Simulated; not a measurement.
# YRu3F, r2SCAN: a self-consistent calculation at fixed positions

Program: an electronic-structure code (development build), plane waves with its own PAW datasets. The cell is a slab in vacuum. It was generated, and needn't be a real material.

## Input

Lengths are in Å, energies in eV and positions fractional. Keys for the starting density, mixing and convergence are left out.

```yaml
crystal:
  lattice:
    - [4.170293, 0.0, 0.0]
    - [-0.038364, -6.01584, 0.0]
    - [0.0, 0.0, 11.82708]
  atoms:
    - { symbol: "Y", position: [0.995456, 0.882751, 0.060004] }
    - { symbol: Ru, position: [0.506992, 0.638171, 0.191628] }
    - { symbol: Ru, position: [0.98868, 0.363223, 0.057061] }
    - { symbol: Ru, position: [0.495112, 0.122567, 0.193202] }
    - { symbol: F, position: [0.500129, 0.362307, 0.058071] }
kpoints:
  mp_grid: { grid: [4, 3, 1], shift: [0.0, 0.5, 0.0] }
magnetization:
  spin_polarized: false
scf:
  occupations: { method: fermi_dirac }
  lower_state_search: "off"
hamiltonian:
  pseudopotentials: { kind: paw }
  xc: r2scan
basis:
  ecutwfc: 500
```

## Result

- Free energy: -22331.4027 eV per cell, -4466.2805 eV per atom (its zero depends on the PAW datasets)
- Energy extrapolated to zero smearing: -22331.2210 eV per cell
- Valence electrons: 66
- k-points at the start of the run: 7
- Spin: not polarised

Electrons near each atom are the smooth valence density's integral over a sphere (radii in Å: Y 1.40, Ru 1.40, F 0.96). The spheres may overlap, only waves up to 11 Å⁻¹ are summed, and the values aren't ionic charges.

| Atom | Electrons |
|---|---|
| Y 1 | 8.83 |
| Ru 2 | 14.73 |
| Ru 3 | 14.96 |
| Ru 4 | 14.77 |
| F 5 | 6.77 |

Long-wave Fourier components of the smooth valence density, as its integral over the cell times exp(-iG·r), in electrons:

| h k l | d, Å | Re | Im |
|---|---|---|---|
| 0 0 1 | 11.827 | 41.3 | -40.7 |
| 0 1 0 | 6.016 | -5.91 | -8.77 |
| 0 0 2 | 5.913 | 0.80 | -38.0 |
| 0 1 1 | 5.362 | -8.51 | -7.35 |
| 0 1 -1 | 5.362 | -3.90 | -9.82 |
| 0 1 2 | 4.217 | -10.8 | -3.95 |
| 0 1 -2 | 4.217 | -0.95 | -11.0 |
| 1 0 0 | 4.170 | -11.0 | 1.26 |
| 0 0 3 | 3.942 | -9.83 | -11.2 |
| 1 0 1 | 3.933 | 3.87 | 18.3 |
| 1 0 -1 | 3.933 | 2.83 | -16.2 |
| 1 -1 0 | 3.438 | 0.28 | -0.18 |
| 1 1 0 | 3.417 | 0.07 | -1.66 |
| 1 0 2 | 3.408 | 24.8 | 7.41 |

This state isn't known to be the ground state.
